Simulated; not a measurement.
# Fe2Si4Er4, PBE: a self-consistent calculation at fixed positions

Program: an electronic-structure code (development build), plane waves with its own PAW datasets. The cell is strained, with displaced atoms. It was generated, and needn't be a real material.

## Input

Lengths are in Å, energies in eV and positions fractional. Keys for the starting density, mixing and convergence are left out.

```yaml
crystal:
  lattice:
    - [0.006683, 4.164569, 0.007122]
    - [5.266531, -2.073847, 0.00539]
    - [-0.499213, 2.066509, -8.856299]
  atoms:
    - { symbol: Fe, position: [0.224524, 0.899329, 0.410548] }
    - { symbol: Fe, position: [0.714025, 0.113004, 0.626819] }
    - { symbol: Si, position: [0.301825, 0.250849, 0.527691] }
    - { symbol: Si, position: [0.615446, 0.757139, 0.449157] }
    - { symbol: Si, position: [0.44599, 0.852365, 0.887146] }
    - { symbol: Si, position: [0.551866, 0.135319, 0.160174] }
    - { symbol: Er, position: [0.957607, 0.696857, 0.698626] }
    - { symbol: Er, position: [0.988698, 0.328055, 0.317893] }
    - { symbol: Er, position: [0.300111, 0.327938, 0.898628] }
    - { symbol: Er, position: [0.872952, 0.730871, 0.097844] }
kpoints:
  mp_grid: { grid: [5, 4, 2], shift: [0.5, 0.0, 0.5] }
magnetization:
  spin_polarized: false
scf:
  occupations: { method: fermi_dirac }
  lower_state_search: "off"
hamiltonian:
  pseudopotentials: { kind: paw }
  xc: pbe
basis:
  ecutwfc: 420
```

## Result

- Free energy: -59851.4513 eV per cell, -5985.1451 eV per atom (its zero depends on the PAW datasets)
- Energy extrapolated to zero smearing: -59850.3260 eV per cell
- Valence electrons: 136
- k-points at the start of the run: 20
- Spin: not polarised

Electrons near each atom are the smooth valence density's integral over a sphere (radii in Å: Fe 1.40, Si 1.40, Er 1.40). The spheres may overlap, only waves up to 11 Å⁻¹ are summed, and the values aren't ionic charges.

| Atom | Electrons |
|---|---|
| Fe 1 | 16.21 |
| Fe 2 | 15.77 |
| Si 3 | 3.77 |
| Si 4 | 3.64 |
| Si 5 | 3.45 |
| Si 6 | 3.39 |
| Er 7 | 20.10 |
| Er 8 | 20.21 |
| Er 9 | 20.03 |
| Er 10 | 20.07 |

Long-wave Fourier components of the smooth valence density, as its integral over the cell times exp(-iG·r), in electrons:

| h k l | d, Å | Re | Im |
|---|---|---|---|
| 0 0 1 | 8.859 | -7.52 | 2.78 |
| 0 1 0 | 5.261 | -0.14 | 2.54 |
| 0 1 -1 | 4.644 | -16.2 | 3.63 |
| 0 0 2 | 4.429 | -5.82 | 2.45 |
| 0 1 1 | 4.412 | -19.5 | 2.40 |
| 1 0 0 | 3.806 | 32.8 | 0.91 |
| 1 -1 1 | 3.794 | 39.9 | 1.76 |
| 1 0 1 | 3.767 | -7.70 | -14.5 |
| 1 -1 0 | 3.765 | 0.20 | -15.4 |
| 0 1 -2 | 3.490 | -19.1 | 10.6 |
| 0 1 2 | 3.295 | 38.4 | -5.74 |
| 1 0 -1 | 3.278 | -4.86 | 9.01 |
| 1 -1 2 | 3.263 | -4.23 | 1.07 |
| 1 -1 -1 | 3.209 | 25.0 | -10.4 |

This state isn't known to be the ground state.
